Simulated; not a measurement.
# O6Ba2MoCo, LDA: a self-consistent calculation at fixed positions

Program: an electronic-structure code (development build), plane waves with its own PAW datasets. The cell is a slab in vacuum. It was generated, and needn't be a real material.

## Input

Lengths are in Å, energies in eV and positions fractional. Keys for the starting density, mixing and convergence are left out.

```yaml
crystal:
  lattice:
    - [5.942249, 0.0, 0.0]
    - [2.934434, -5.143422, 0.0]
    - [0.0, 0.0, 12.166933]
  atoms:
    - { symbol: O, position: [0.36372, 0.849323, 0.146355] }
    - { symbol: O, position: [0.869682, 0.401961, 0.154824] }
    - { symbol: O, position: [0.027996, 0.575018, 0.340178] }
    - { symbol: O, position: [0.479873, 0.060234, 0.347825] }
    - { symbol: O, position: [0.51482, 0.563538, 0.354407] }
    - { symbol: O, position: [0.871794, 0.857392, 0.155661] }
    - { symbol: Ba, position: [0.365807, 0.37422, 0.142603] }
    - { symbol: Ba, position: [0.034564, 0.010028, 0.346037] }
    - { symbol: Mo, position: [0.710107, 0.695153, 0.249052] }
    - { symbol: Co, position: [0.05525, 0.040145, 0.049353] }
kpoints:
  mp_grid: { grid: [4, 4, 1], shift: [0.0, 0.5, 0.0] }
magnetization:
  spin_polarized: false
scf:
  occupations: { method: gaussian, width: 0.1108 }
  lower_state_search: "off"
hamiltonian:
  pseudopotentials: { kind: paw }
  xc: lda
basis:
  ecutwfc: 420
```

## Result

- Free energy: -24793.4576 eV per cell, -2479.3458 eV per atom (its zero depends on the PAW datasets)
- Energy extrapolated to zero smearing: -24793.3840 eV per cell
- Valence electrons: 87
- k-points at the start of the run: 8
- Spin: not polarised

Electrons near each atom are the smooth valence density's integral over a sphere (radii in Å: O 0.95, Ba 1.40, Mo 1.40, Co 1.39). The spheres may overlap, only waves up to 11 Å⁻¹ are summed, and the values aren't ionic charges.

| Atom | Electrons |
|---|---|
| O 1 | 5.52 |
| O 2 | 5.59 |
| O 3 | 5.50 |
| O 4 | 5.39 |
| O 5 | 5.43 |
| O 6 | 5.54 |
| Ba 7 | 7.30 |
| Ba 8 | 7.33 |
| Mo 9 | 12.83 |
| Co 10 | 16.10 |

Long-wave Fourier components of the smooth valence density, as its integral over the cell times exp(-iG·r), in electrons:

| h k l | d, Å | Re | Im |
|---|---|---|---|
| 0 0 1 | 12.167 | 16.2 | -62.5 |
| 0 0 2 | 6.083 | -14.8 | -9.49 |
| 1 0 0 | 5.161 | 11.7 | 1.82 |
| 0 1 0 | 5.143 | 10.1 | 9.81 |
| 1 1 0 | 5.130 | 4.00 | -13.1 |
| 1 0 1 | 4.752 | 19.2 | -6.82 |
| 1 0 -1 | 4.752 | 6.81 | -1.68 |
| 0 1 1 | 4.737 | 23.1 | -4.28 |
| 0 1 -1 | 4.737 | 0.12 | -3.64 |
| 1 1 1 | 4.727 | 3.09 | -2.79 |
| 1 1 -1 | 4.727 | 17.7 | -12.2 |
| 0 0 3 | 4.056 | 8.61 | -13.9 |
| 1 0 2 | 3.936 | 9.79 | -21.0 |
| 1 0 -2 | 3.936 | 12.2 | -4.71 |

This state isn't known to be the ground state.
